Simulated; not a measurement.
# NBrH4, r2SCAN: a self-consistent calculation at fixed positions

Program: an electronic-structure code (development build), plane waves with its own PAW datasets. The cell is disordered. It was generated, and needn't be a real material.

## Input

Lengths are in Å, energies in eV and positions fractional. Keys for the starting density, mixing and convergence are left out.

```yaml
crystal:
  lattice:
    - [3.835828, -0.29954, -0.251912]
    - [-0.788966, 4.702715, 0.359955]
    - [-0.60276, 0.057468, 3.757088]
  atoms:
    - { symbol: "N", position: [0.597394, 0.00821, 0.603972] }
    - { symbol: Br, position: [0.003255, 0.571762, 0.770674] }
    - { symbol: H, position: [0.615631, 0.774095, 0.160366] }
    - { symbol: H, position: [0.435303, 0.359388, 0.253012] }
    - { symbol: H, position: [0.078596, 0.138618, 0.418374] }
    - { symbol: H, position: [0.259063, 0.128411, 0.899887] }
kpoints:
  mp_grid: { grid: [5, 4, 5], shift: [0.0, 0.0, 0.0] }
magnetization:
  spin_polarized: false
scf:
  occupations: { method: gaussian, width: 0.0742 }
  lower_state_search: "off"
hamiltonian:
  pseudopotentials: { kind: paw }
  xc: r2scan
basis:
  ecutwfc: 500
```

## Result

- Free energy: -3229.2531 eV per cell, -538.2089 eV per atom (its zero depends on the PAW datasets)
- Energy extrapolated to zero smearing: -3229.2484 eV per cell
- Valence electrons: 16
- k-points at the start of the run: 51
- Spin: not polarised

Electrons near each atom are the smooth valence density's integral over a sphere (radii in Å: N 1.02, Br 1.40, H 0.66). The spheres may overlap, only waves up to 11 Å⁻¹ are summed, and the values aren't ionic charges.

| Atom | Electrons |
|---|---|
| N 1 | 4.14 |
| Br 2 | 5.83 |
| H 3 | 0.39 |
| H 4 | 0.42 |
| H 5 | 0.40 |
| H 6 | 0.39 |

Long-wave Fourier components of the smooth valence density, as its integral over the cell times exp(-iG·r), in electrons:

| h k l | d, Å | Re | Im |
|---|---|---|---|
| 0 1 0 | 4.626 | 0.51 | 0.89 |
| 0 0 1 | 3.702 | -2.19 | 4.91 |
| 1 0 0 | 3.660 | 0.17 | 1.27 |
| 1 -1 0 | 3.252 | -4.12 | 0.50 |
| 0 1 1 | 2.985 | -3.84 | 0.36 |
| 1 0 -1 | 2.914 | 2.54 | -3.02 |
| 0 1 -1 | 2.804 | -1.75 | 0.61 |
| 1 -1 -1 | 2.772 | 1.30 | 2.70 |
| 1 1 0 | 2.598 | -4.50 | 2.10 |
| 1 0 1 | 2.374 | 0.67 | -0.30 |
| 0 2 0 | 2.313 | 2.73 | -1.67 |
| 1 1 -1 | 2.243 | 2.12 | 1.20 |
| 1 -1 1 | 2.209 | 1.39 | -3.87 |
| 1 -2 0 | 2.193 | -0.47 | 2.58 |

This state isn't known to be the ground state.
